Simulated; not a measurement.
# SmO6MoBa2, PBE: a self-consistent calculation at fixed positions

Program: an electronic-structure code (development build), plane waves with its own PAW datasets. The cell is disordered. It was generated, and needn't be a real material.

## Input

Lengths are in Å, energies in eV and positions fractional. Keys for the starting density, mixing and convergence are left out.

```yaml
crystal:
  lattice:
    - [5.140959, 0.953378, -0.800951]
    - [0.193323, 5.805557, -0.142697]
    - [0.749447, -1.107845, 5.475077]
  atoms:
    - { symbol: Sm, position: [0.288826, 0.671572, 0.632954] }
    - { symbol: O, position: [0.613279, 0.991691, 0.40983] }
    - { symbol: O, position: [0.652992, 0.327402, 0.455917] }
    - { symbol: Mo, position: [0.1205, 0.269233, 0.814513] }
    - { symbol: Ba, position: [0.631277, 0.574061, 0.119159] }
    - { symbol: Ba, position: [0.054789, 0.022638, 0.240264] }
    - { symbol: O, position: [0.947918, 0.469412, 0.449661] }
    - { symbol: O, position: [0.871274, 0.776917, 0.858509] }
    - { symbol: O, position: [0.223661, 0.412054, 0.212713] }
    - { symbol: O, position: [0.828933, 0.025084, 0.734835] }
kpoints:
  mp_grid: { grid: [4, 3, 3], shift: [0.5, 0.5, 0.5] }
magnetization:
  spin_polarized: false
scf:
  occupations: { method: fermi_dirac }
  lower_state_search: "off"
hamiltonian:
  pseudopotentials: { kind: paw }
  xc: pbe
basis:
  ecutwfc: 420
```

## Result

- Free energy: -28489.9710 eV per cell, -2848.9971 eV per atom (its zero depends on the PAW datasets)
- Energy extrapolated to zero smearing: -28489.4927 eV per cell
- Valence electrons: 86
- k-points at the start of the run: 18
- Spin: not polarised

Electrons near each atom are the smooth valence density's integral over a sphere (radii in Å: Sm 1.40, O 0.95, Mo 1.40, Ba 1.40). The spheres may overlap, only waves up to 11 Å⁻¹ are summed, and the values aren't ionic charges.

| Atom | Electrons |
|---|---|
| Sm 1 | 13.74 |
| O 2 | 5.41 |
| O 3 | 5.41 |
| Mo 4 | 12.33 |
| Ba 5 | 7.51 |
| Ba 6 | 7.51 |
| O 7 | 5.49 |
| O 8 | 5.50 |
| O 9 | 5.50 |
| O 10 | 5.38 |

Long-wave Fourier components of the smooth valence density, as its integral over the cell times exp(-iG·r), in electrons:

| h k l | d, Å | Re | Im |
|---|---|---|---|
| 0 1 0 | 5.547 | -7.59 | -1.97 |
| 0 0 1 | 5.503 | -9.62 | 6.44 |
| 1 0 0 | 5.164 | 12.0 | -3.92 |
| 0 1 -1 | 4.394 | 6.09 | -3.33 |
| 1 1 0 | 4.251 | 2.59 | 1.86 |
| 1 0 -1 | 3.779 | 0.20 | -8.34 |
| 1 0 1 | 3.753 | 11.7 | 6.97 |
| 1 1 -1 | 3.673 | -4.42 | -7.07 |
| 0 1 1 | 3.552 | -2.70 | 1.84 |
| 1 -1 0 | 3.437 | 3.15 | 15.7 |
| 1 1 1 | 3.122 | -10.6 | -1.90 |
| 1 -1 1 | 3.095 | 11.1 | -1.90 |
| 0 2 0 | 2.774 | 1.03 | 1.14 |
| 1 -1 -1 | 2.764 | 26.7 | -1.90 |

This state isn't known to be the ground state.
